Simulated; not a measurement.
# AgHoIn6Tb2, r2SCAN: a self-consistent calculation at fixed positions

Program: an electronic-structure code (development build), plane waves with its own PAW datasets. The cell is a stack of two films. It was generated, and needn't be a real material.

## Input

Lengths are in Å, energies in eV and positions fractional. Keys for the starting density, mixing and convergence are left out.

```yaml
crystal:
  lattice:
    - [4.22693, 0.019573, 0.028736]
    - [-0.023137, -4.828559, -0.089085]
    - [0.089063, 0.233575, 12.635587]
  atoms:
    - { symbol: Ag, position: [0.079773, 0.637632, 0.090861] }
    - { symbol: Ho, position: [0.586663, 0.156489, 0.08988] }
    - { symbol: In, position: [0.76238, 0.987617, 0.46651] }
    - { symbol: In, position: [0.763663, 0.037129, 0.858523] }
    - { symbol: In, position: [0.272992, 0.475795, 0.471067] }
    - { symbol: In, position: [0.260854, 0.513281, 0.874219] }
    - { symbol: In, position: [0.755212, 0.524941, 0.301816] }
    - { symbol: In, position: [0.802738, 0.500185, 0.690668] }
    - { symbol: Tb, position: [0.25937, 0.009246, 0.285943] }
    - { symbol: Tb, position: [0.273645, 0.036207, 0.678864] }
kpoints:
  mp_grid: { grid: [4, 4, 2], shift: [0.5, 0.0, 0.5] }
magnetization:
  spin_polarized: false
scf:
  occupations: { method: gaussian, width: 0.1105 }
  lower_state_search: standard
hamiltonian:
  pseudopotentials: { kind: paw }
  xc: r2scan
basis:
  ecutwfc: 500
```

## Result

- Free energy: -72507.9210 eV per cell, -7250.7921 eV per atom (its zero depends on the PAW datasets)
- Energy extrapolated to zero smearing: -72507.8215 eV per cell
- Valence electrons: 156
- k-points at the start of the run: 16
- Spin: not polarised

Electrons near each atom are the smooth valence density's integral over a sphere (radii in Å: Ag 1.40, Ho 1.40, In 1.40, Tb 1.40). The spheres may overlap, only waves up to 11 Å⁻¹ are summed, and the values aren't ionic charges.

| Atom | Electrons |
|---|---|
| Ag 1 | 18.07 |
| Ho 2 | 18.91 |
| In 3 | 11.50 |
| In 4 | 11.52 |
| In 5 | 11.47 |
| In 6 | 11.43 |
| In 7 | 11.57 |
| In 8 | 11.50 |
| Tb 9 | 16.90 |
| Tb 10 | 16.82 |

Long-wave Fourier components of the smooth valence density, as its integral over the cell times exp(-iG·r), in electrons:

| h k l | d, Å | Re | Im |
|---|---|---|---|
| 0 0 1 | 12.628 | 4.29 | -8.68 |
| 0 0 2 | 6.314 | -9.09 | -8.00 |
| 0 1 0 | 4.826 | 8.50 | -7.07 |
| 0 1 -1 | 4.564 | -8.12 | -0.09 |
| 0 1 1 | 4.454 | -0.67 | -1.33 |
| 1 0 0 | 4.226 | -0.48 | -8.50 |
| 0 0 3 | 4.209 | 3.97 | -21.7 |
| 1 0 1 | 4.024 | -0.25 | 5.00 |
| 1 0 -1 | 3.992 | 0.41 | 1.07 |
| 0 1 -2 | 3.904 | -5.83 | 3.13 |
| 0 1 2 | 3.768 | -11.6 | -2.23 |
| 1 0 2 | 3.534 | -4.86 | 5.15 |
| 1 0 -2 | 3.490 | 2.02 | 5.67 |
| 0 1 -3 | 3.232 | 7.06 | -4.29 |

This state isn't known to be the ground state.
